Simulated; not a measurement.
# K2SbAlF6, r2SCAN: a self-consistent calculation at fixed positions

Program: an electronic-structure code (development build), plane waves with its own PAW datasets. The cell is a known structure type with other elements put in, at an estimated volume. It was generated, and needn't be a real material.

## Input

Lengths are in Å, energies in eV and positions fractional. Keys for the starting density, mixing and convergence are left out.

```yaml
crystal:
  lattice:
    - [0.0, 4.076478, 4.076478]
    - [4.076478, 0.0, 4.076478]
    - [4.076478, 4.076478, 0.0]
  atoms:
    - { symbol: K, position: [0.25, 0.25, 0.25] }
    - { symbol: K, position: [0.75, 0.75, 0.75] }
    - { symbol: Sb, position: [0.5, 0.5, 0.5] }
    - { symbol: Al, position: [0.0, 0.0, 0.0] }
    - { symbol: F, position: [0.7775, 0.2225, 0.2225] }
    - { symbol: F, position: [0.2225, 0.7775, 0.2225] }
    - { symbol: F, position: [0.2225, 0.7775, 0.7775] }
    - { symbol: F, position: [0.7775, 0.2225, 0.7775] }
    - { symbol: F, position: [0.2225, 0.2225, 0.7775] }
    - { symbol: F, position: [0.7775, 0.7775, 0.2225] }
kpoints:
  mp_grid: { grid: [4, 4, 4], shift: [0.0, 0.0, 0.0] }
magnetization:
  spin_polarized: false
scf:
  occupations: { method: fermi_dirac, width: 0.0138 }
  lower_state_search: "off"
hamiltonian:
  pseudopotentials: { kind: paw }
  xc: r2scan
basis:
  ecutwfc: 500
```

## Result

- Free energy: -14990.0714 eV per cell, -1499.0071 eV per atom (its zero depends on the PAW datasets)
- Energy extrapolated to zero smearing: -14990.0691 eV per cell
- Valence electrons: 78
- k-points at the start of the run: 8
- Spin: not polarised

Electrons near each atom are the smooth valence density's integral over a sphere (radii in Å: K 1.40, Sb 1.40, Al 1.40, F 0.96). The spheres may overlap, only waves up to 11 Å⁻¹ are summed, and the values aren't ionic charges.

| Atom | Electrons |
|---|---|
| K 1 | 7.86 |
| K 2 | 7.86 |
| Sb 3 | 13.13 |
| Al 4 | 4.64 |
| F 5 | 6.81 |
| F 6 | 6.81 |
| F 7 | 6.81 |
| F 8 | 6.81 |
| F 9 | 6.81 |
| F 10 | 6.81 |

Long-wave Fourier components of the smooth valence density, as its integral over the cell times exp(-iG·r), in electrons:

| h k l | d, Å | Re | Im |
|---|---|---|---|
| 0 0 1 | 4.707 | -3.72 | 0.00 |
| 0 1 0 | 4.707 | -3.72 | 0.00 |
| 1 0 0 | 4.707 | -3.72 | 0.00 |
| 1 1 1 | 4.707 | -3.72 | 0.00 |
| 0 1 1 | 4.077 | 12.4 | 0.00 |
| 1 0 1 | 4.077 | 12.4 | 0.00 |
| 1 1 0 | 4.077 | 12.4 | 0.00 |
| 0 1 -1 | 2.882 | 9.12 | 0.00 |
| 1 0 -1 | 2.882 | 9.12 | 0.00 |
| 1 1 2 | 2.882 | 9.12 | 0.00 |
| 1 2 1 | 2.882 | 9.12 | 0.00 |
| 1 -1 0 | 2.882 | 9.12 | 0.00 |
| 2 1 1 | 2.882 | 9.12 | 0.00 |
| 1 2 2 | 2.458 | -8.79 | 0.00 |

This state isn't known to be the ground state.
